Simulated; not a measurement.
# AuF5H, a composed functional: a self-consistent calculation at fixed positions

Program: an electronic-structure code (development build), plane waves with its own PAW datasets. The cell is a known structure type with other elements put in, at an estimated volume. It was generated, and needn't be a real material.

## Input

Lengths are in Å, energies in eV and positions fractional. Keys for the starting density, mixing and convergence are left out.

```yaml
crystal:
  lattice:
    - [5.400886, 0.0, 0.0]
    - [0.031365, 4.857382, 0.0]
    - [-0.551405, -1.089992, 3.403982]
  atoms:
    - { symbol: Au, position: [0.0, 0.0, 0.0] }
    - { symbol: F, position: [0.1389, 0.2717, 0.8031] }
    - { symbol: F, position: [0.8611, 0.7283, 0.1969] }
    - { symbol: F, position: [0.5, 0.5, 0.5] }
    - { symbol: F, position: [0.686, 0.1416, 0.8871] }
    - { symbol: F, position: [0.314, 0.8584, 0.1129] }
    - { symbol: H, position: [0.5, 0.5, 0.0] }
kpoints:
  mp_grid: { grid: [2, 3, 4], shift: [0, 0, 0] }
magnetization:
  spin_polarized: false
scf:
  occupations: { method: fermi_dirac }
hamiltonian:
  pseudopotentials: { kind: paw }
  xc:
    exchange: pbe
    correlation: pbe
    exx: [{ coeff: 0.38, omega: 1.05 }, { coeff: 0.132 }]
basis:
  ecutwfc: 420
```

## Result

The hybrid ran on the mesh above. Its free energy and density were then corrected to a 4×4×5 mesh, by adding the change that a PBE run showed between the two meshes.

- Free energy: -17195.1130 eV per cell, -2456.4447 eV per atom (its zero depends on the PAW datasets)
- Valence electrons: 55
- k-points at the start of the run: 14
- Spin: not polarised

Electrons near each atom are the smooth valence density's integral over a sphere (radii in Å: Au 1.40, F 0.96, H 0.66). The spheres may overlap, only waves up to 11 Å⁻¹ are summed, and the values aren't ionic charges.

| Atom | Electrons |
|---|---|
| Au 1 | 18.51 |
| F 2 | 6.72 |
| F 3 | 6.72 |
| F 4 | 6.53 |
| F 5 | 6.70 |
| F 6 | 6.70 |
| H 7 | 0.21 |

Long-wave Fourier components of the smooth valence density, as its integral over the cell times exp(-iG·r), in electrons:

| h k l | d, Å | Re | Im |
|---|---|---|---|
| 1 0 0 | 5.333 | 11.8 | 0.00 |
| 0 1 0 | 4.626 | 14.2 | 0.00 |
| 1 -1 0 | 3.570 | 15.9 | 0.00 |
| 1 1 0 | 3.424 | 14.4 | 0.00 |
| 0 0 1 | 3.404 | 19.5 | 0.00 |
| 0 1 -1 | 3.256 | 6.16 | 0.00 |
| 1 0 -1 | 3.100 | 14.7 | 0.00 |
| 1 1 -1 | 2.943 | 7.74 | 0.00 |
| 1 0 1 | 2.684 | 15.5 | 0.00 |
| 2 0 0 | 2.667 | 6.88 | 0.00 |
| 1 -1 1 | 2.640 | -8.60 | 0.00 |
| 0 1 1 | 2.413 | 31.0 | 0.00 |
| 2 -1 0 | 2.353 | 14.7 | 0.00 |
| 1 -1 -1 | 2.318 | 7.58 | 0.00 |

This state isn't known to be the ground state.
